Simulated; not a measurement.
# Ta2I4F2, PBE: a self-consistent calculation at fixed positions

Program: an electronic-structure code (development build), plane waves with its own PAW datasets. The cell is a known structure type with other elements put in, at an estimated volume. It was generated, and needn't be a real material.

## Input

Lengths are in Å, energies in eV and positions fractional. Keys for the starting density, mixing and convergence are left out.

```yaml
crystal:
  lattice:
    - [0.0, 3.943206, 0.0]
    - [7.81179, -1.971603, 0.0]
    - [2.016488, 0.0, -7.350861]
  atoms:
    - { symbol: Ta, position: [0.00031, 0.00062, 0.7074] }
    - { symbol: Ta, position: [0.99969, 0.99938, 0.2926] }
    - { symbol: I, position: [0.12782, 0.25564, 0.9322] }
    - { symbol: I, position: [0.87218, 0.74436, 0.0678] }
    - { symbol: I, position: [0.15473, 0.30946, 0.4143] }
    - { symbol: I, position: [0.84527, 0.69054, 0.5857] }
    - { symbol: F, position: [0.4977, 0.9954, 0.707] }
    - { symbol: F, position: [0.5023, 0.0046, 0.293] }
kpoints:
  mp_grid: { grid: [5, 3, 3], shift: [0.5, 0.0, 0.5] }
magnetization:
  spin_polarized: false
scf:
  occupations: { method: cold, width: 0.0107 }
  lower_state_search: "off"
hamiltonian:
  pseudopotentials: { kind: paw }
  xc: pbe
basis:
  ecutwfc: 420
```

## Result

- Free energy: -51535.6794 eV per cell, -6441.9599 eV per atom (its zero depends on the PAW datasets)
- Energy extrapolated to zero smearing: -51535.6795 eV per cell
- Valence electrons: 108
- k-points at the start of the run: 23
- Spin: not polarised

Electrons near each atom are the smooth valence density's integral over a sphere (radii in Å: Ta 1.40, I 1.40, F 0.96). The spheres may overlap, only waves up to 11 Å⁻¹ are summed, and the values aren't ionic charges.

| Atom | Electrons |
|---|---|
| Ta 1 | 11.31 |
| Ta 2 | 11.31 |
| I 3 | 15.12 |
| I 4 | 15.12 |
| I 5 | 15.14 |
| I 6 | 15.14 |
| F 7 | 6.80 |
| F 8 | 6.80 |

Long-wave Fourier components of the smooth valence density, as its integral over the cell times exp(-iG·r), in electrons:

| h k l | d, Å | Re | Im |
|---|---|---|---|
| 0 1 0 | 7.534 | 23.8 | 0.00 |
| 0 0 1 | 7.351 | -7.94 | 0.00 |
| 0 1 1 | 6.135 | -3.11 | 0.00 |
| 0 1 -1 | 4.679 | 1.10 | 0.00 |
| 1 0 0 | 3.815 | 35.0 | 0.00 |
| 1 -1 0 | 3.815 | 35.0 | 0.00 |
| 0 2 1 | 3.783 | -7.09 | 0.00 |
| 0 2 0 | 3.767 | -13.6 | 0.00 |
| 0 1 2 | 3.713 | 9.17 | 0.00 |
| 0 0 2 | 3.675 | 3.24 | 0.00 |
| 1 0 1 | 3.483 | -0.33 | 0.00 |
| 1 -1 -1 | 3.483 | -0.33 | 0.00 |
| 1 0 -1 | 3.297 | 4.86 | 0.00 |
| 1 -1 1 | 3.297 | 4.86 | 0.00 |

This state isn't known to be the ground state.
